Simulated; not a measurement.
# RbF6BiTl2, a composed functional: a self-consistent calculation at fixed positions

Program: an electronic-structure code (development build), plane waves with its own PAW datasets. The cell is a known structure type with other elements put in, at an estimated volume. It was generated, and needn't be a real material.

## Input

Lengths are in Å, energies in eV and positions fractional. Keys for the starting density, mixing and convergence are left out.

```yaml
crystal:
  lattice:
    - [0.0, 4.558368, 4.558368]
    - [4.558368, 0.0, 4.558368]
    - [4.558368, 4.558368, 0.0]
  atoms:
    - { symbol: Rb, position: [0.5, 0.5, 0.5] }
    - { symbol: F, position: [0.77, 0.23, 0.23] }
    - { symbol: F, position: [0.23, 0.77, 0.23] }
    - { symbol: F, position: [0.23, 0.77, 0.77] }
    - { symbol: F, position: [0.77, 0.23, 0.77] }
    - { symbol: F, position: [0.23, 0.23, 0.77] }
    - { symbol: F, position: [0.77, 0.77, 0.23] }
    - { symbol: Bi, position: [0.0, 0.0, 0.0] }
    - { symbol: Tl, position: [0.25, 0.25, 0.25] }
    - { symbol: Tl, position: [0.75, 0.75, 0.75] }
kpoints:
  mp_grid: { grid: [4, 4, 4], shift: [0.0, 0.0, 0.0] }
magnetization:
  spin_polarized: false
scf:
  occupations: { method: fermi_dirac, width: 0.0272 }
  lower_state_search: "off"
hamiltonian:
  pseudopotentials: { kind: paw }
  xc: { exchange: r2scan, correlation: pbe }
basis:
  ecutwfc: 500
```

## Result

- Free energy: -43462.8176 eV per cell, -4346.2818 eV per atom (its zero depends on the PAW datasets)
- Energy extrapolated to zero smearing: -43462.8176 eV per cell
- Valence electrons: 92
- k-points at the start of the run: 8
- Spin: not polarised

Electrons near each atom are the smooth valence density's integral over a sphere (radii in Å: Rb 1.40, F 0.96, Bi 1.40, Tl 1.40). The spheres may overlap, only waves up to 11 Å⁻¹ are summed, and the values aren't ionic charges.

| Atom | Electrons |
|---|---|
| Rb 1 | 7.64 |
| F 2 | 6.78 |
| F 3 | 6.78 |
| F 4 | 6.78 |
| F 5 | 6.78 |
| F 6 | 6.78 |
| F 7 | 6.78 |
| Bi 8 | 13.10 |
| Tl 9 | 11.07 |
| Tl 10 | 11.07 |

Long-wave Fourier components of the smooth valence density, as its integral over the cell times exp(-iG·r), in electrons:

| h k l | d, Å | Re | Im |
|---|---|---|---|
| 0 0 1 | 5.263 | 9.75 | 0.00 |
| 0 1 0 | 5.263 | 9.75 | 0.00 |
| 1 0 0 | 5.263 | 9.75 | 0.00 |
| 1 1 1 | 5.263 | 9.75 | 0.00 |
| 0 1 1 | 4.558 | 11.4 | 0.00 |
| 1 0 1 | 4.558 | 11.4 | 0.00 |
| 1 1 0 | 4.558 | 11.4 | 0.00 |
| 0 1 -1 | 3.223 | 17.1 | 0.00 |
| 1 0 -1 | 3.223 | 17.1 | 0.00 |
| 1 1 2 | 3.223 | 17.1 | 0.00 |
| 1 -1 0 | 3.223 | 17.1 | 0.00 |
| 1 2 1 | 3.223 | 17.1 | 0.00 |
| 2 1 1 | 3.223 | 17.1 | 0.00 |
| 0 1 2 | 2.749 | 2.21 | 0.00 |

This state isn't known to be the ground state.
